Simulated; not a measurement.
# CaPb3, r2SCAN0: a self-consistent calculation at fixed positions

Program: an electronic-structure code (development build), plane waves with its own PAW datasets. The cell is strained, with displaced atoms. It was generated, and needn't be a real material.

## Input

Lengths are in Å, energies in eV and positions fractional. Keys for the starting density, mixing and convergence are left out.

```yaml
crystal:
  lattice:
    - [4.771379, -0.000294, 0.00287]
    - [-0.000294, 4.758789, 0.00435]
    - [0.00287, 0.00435, 4.770477]
  atoms:
    - { symbol: Ca, position: [0.99944, 0.011778, 0.017874] }
    - { symbol: Pb, position: [0.012312, 0.513747, 0.486815] }
    - { symbol: Pb, position: [0.530757, 0.99047, 0.493192] }
    - { symbol: Pb, position: [0.500383, 0.52108, 0.992154] }
kpoints:
  mp_grid: { grid: [2, 2, 2], shift: [0, 0, 0] }
magnetization:
  spin_polarized: false
scf:
  occupations: { method: fermi_dirac }
hamiltonian:
  pseudopotentials: { kind: paw }
  xc: r2scan0
basis:
  ecutwfc: 500
```

## Result

The hybrid ran on the mesh above. Its free energy and density were then corrected to a 4×4×4 mesh, by adding the change that an r2SCAN run showed between the two meshes.

- Free energy: -37577.6445 eV per cell, -9394.4111 eV per atom (its zero depends on the PAW datasets)
- Valence electrons: 52
- k-points at the start of the run: 8
- Spin: not polarised

Electrons near each atom are the smooth valence density's integral over a sphere (radii in Å: Ca 1.40, Pb 1.40). The spheres may overlap, only waves up to 11 Å⁻¹ are summed, and the values aren't ionic charges.

| Atom | Electrons |
|---|---|
| Ca 1 | 8.41 |
| Pb 2 | 12.10 |
| Pb 3 | 12.08 |
| Pb 4 | 12.07 |

Long-wave Fourier components of the smooth valence density, as its integral over the cell times exp(-iG·r), in electrons:

| h k l | d, Å | Re | Im |
|---|---|---|---|
| 1 0 0 | 4.771 | -2.93 | 1.27 |
| 0 0 1 | 4.771 | -3.15 | -1.64 |
| 0 1 0 | 4.759 | -3.06 | 2.42 |
| 1 0 1 | 3.376 | -2.50 | -2.35 |
| 0 1 1 | 3.372 | -2.37 | -1.32 |
| 1 0 -1 | 3.372 | -2.56 | 0.50 |
| 1 -1 0 | 3.370 | -2.23 | 3.59 |
| 1 1 0 | 3.369 | -2.29 | 0.96 |
| 0 1 -1 | 3.366 | -2.39 | 0.22 |
| 1 1 1 | 2.755 | 25.5 | -2.67 |
| 1 -1 -1 | 2.753 | 25.1 | -1.00 |
| 1 -1 1 | 2.752 | 25.2 | 0.24 |
| 1 1 -1 | 2.749 | 25.0 | -3.87 |
| 2 0 0 | 2.386 | 20.9 | -3.03 |

This state isn't known to be the ground state.
